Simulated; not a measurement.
# P2K4Be, PBE: a self-consistent calculation at fixed positions

Program: an electronic-structure code (development build), plane waves with its own PAW datasets. The cell is strained, with displaced atoms. It was generated, and needn't be a real material.

## Input

Lengths are in Å, energies in eV and positions fractional. Keys for the starting density, mixing and convergence are left out.

```yaml
crystal:
  lattice:
    - [5.467305, 0.048172, -0.055644]
    - [-2.691934, 4.812526, 0.086233]
    - [-0.111232, -3.123291, 8.432738]
  atoms:
    - { symbol: P, position: [0.078989, 0.157191, 0.228064] }
    - { symbol: P, position: [0.929044, 0.843959, 0.771396] }
    - { symbol: K, position: [0.367897, 0.732316, 0.125881] }
    - { symbol: K, position: [0.607008, 0.237846, 0.870126] }
    - { symbol: K, position: [0.201828, 0.40035, 0.614024] }
    - { symbol: K, position: [0.786442, 0.569783, 0.374149] }
    - { symbol: Be, position: [0.000147, 0.004582, 0.007589] }
kpoints:
  mp_grid: { grid: [4, 4, 2], shift: [0.0, 0.0, 0.5] }
magnetization:
  spin_polarized: false
scf:
  occupations: { method: cold, width: 0.0108 }
  lower_state_search: "off"
hamiltonian:
  pseudopotentials: { kind: paw }
  xc: pbe
basis:
  ecutwfc: 420
```

## Result

- Free energy: -7757.8645 eV per cell, -1108.2664 eV per atom (its zero depends on the PAW datasets)
- Energy extrapolated to zero smearing: -7757.8645 eV per cell
- Valence electrons: 48
- k-points at the start of the run: 16
- Spin: not polarised

Electrons near each atom are the smooth valence density's integral over a sphere (radii in Å: P 1.39, K 1.40, Be 1.31). The spheres may overlap, only waves up to 11 Å⁻¹ are summed, and the values aren't ionic charges.

| Atom | Electrons |
|---|---|
| P 1 | 4.55 |
| P 2 | 4.45 |
| K 3 | 7.85 |
| K 4 | 7.85 |
| K 5 | 7.84 |
| K 6 | 7.84 |
| Be 7 | 2.34 |

Long-wave Fourier components of the smooth valence density, as its integral over the cell times exp(-iG·r), in electrons:

| h k l | d, Å | Re | Im |
|---|---|---|---|
| 0 0 1 | 8.469 | 2.47 | -0.34 |
| 0 1 -1 | 4.729 | 1.73 | -0.59 |
| 1 0 0 | 4.707 | 1.40 | -0.82 |
| 1 -1 0 | 4.668 | 2.01 | -0.15 |
| 0 1 0 | 4.556 | -6.63 | -1.15 |
| 1 0 -1 | 4.495 | -6.42 | -0.05 |
| 1 -1 1 | 4.385 | -5.08 | 0.10 |
| 0 0 2 | 4.234 | -5.09 | -0.08 |
| 1 -1 -1 | 3.844 | -7.75 | -0.07 |
| 1 0 1 | 3.816 | -7.40 | -0.71 |
| 0 1 -2 | 3.803 | -7.48 | -0.62 |
| 0 1 1 | 3.546 | 16.3 | 2.25 |
| 1 0 -2 | 3.498 | 16.4 | 0.20 |
| 1 -1 2 | 3.409 | 17.0 | 0.26 |

This state isn't known to be the ground state.
